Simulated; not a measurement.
# CsEuCl3, r2SCAN: a self-consistent calculation at fixed positions

Program: an electronic-structure code (development build), plane waves with its own PAW datasets. The cell matches entry 2101581 of the Crystallography Open Database, at 1.006 times its volume per atom.

## Input

Lengths are in Å, energies in eV and positions fractional. Keys for the starting density, mixing and convergence are left out.

```yaml
crystal:
  lattice:
    - [5.600114, 0.0, 0.0]
    - [0.0, 5.600114, 0.0]
    - [0.0, 0.0, 5.631181]
  atoms:
    - { symbol: Cs, position: [0.0, 0.0, 0.0] }
    - { symbol: Eu, position: [0.5, 0.5, 0.512] }
    - { symbol: Cl, position: [0.5, 0.5, 0.974] }
    - { symbol: Cl, position: [0.0, 0.5, 0.5] }
    - { symbol: Cl, position: [0.5, 0.0, 0.5] }
kpoints:
  mp_grid: { grid: [3, 3, 3], shift: [0.0, 0.0, 0.5] }
magnetization:
  spin_polarized: false
scf:
  occupations: { method: fermi_dirac, width: 0.0908 }
  lower_state_search: "off"
hamiltonian:
  pseudopotentials: { kind: paw }
  xc: r2scan
basis:
  ecutwfc: 500
```

## Result

- Free energy: -17721.2378 eV per cell, -3544.2476 eV per atom (its zero depends on the PAW datasets)
- Energy extrapolated to zero smearing: -17721.1259 eV per cell
- Valence electrons: 47
- k-points at the start of the run: 6
- Spin: not polarised

Electrons near each atom are the smooth valence density's integral over a sphere (radii in Å: Cs 1.40, Eu 1.40, Cl 1.28). The spheres may overlap, only waves up to 11 Å⁻¹ are summed, and the values aren't ionic charges.

| Atom | Electrons |
|---|---|
| Cs 1 | 6.66 |
| Eu 2 | 14.83 |
| Cl 3 | 6.27 |
| Cl 4 | 6.26 |
| Cl 5 | 6.26 |

Long-wave Fourier components of the smooth valence density, as its integral over the cell times exp(-iG·r), in electrons:

| h k l | d, Å | Re | Im |
|---|---|---|---|
| 0 0 1 | 5.631 | -13.6 | 2.03 |
| 0 1 0 | 5.600 | -13.5 | 0.00 |
| 1 0 0 | 5.600 | -13.5 | 0.00 |
| 0 1 1 | 3.971 | 11.7 | -1.70 |
| 0 1 -1 | 3.971 | 11.7 | 1.70 |
| 1 0 1 | 3.971 | 11.7 | -1.70 |
| 1 0 -1 | 3.971 | 11.7 | 1.70 |
| 1 1 0 | 3.960 | 11.6 | 0.00 |
| 1 -1 0 | 3.960 | 11.6 | 0.00 |
| 1 1 1 | 3.239 | 4.82 | 1.44 |
| 1 1 -1 | 3.239 | 4.82 | -1.44 |
| 1 -1 1 | 3.239 | 4.82 | 1.44 |
| 1 -1 -1 | 3.239 | 4.82 | -1.44 |
| 0 0 2 | 2.816 | 21.2 | -0.31 |

A later search on this cell and these settings reached a state 54 meV per atom lower, so the state above isn't the ground state.
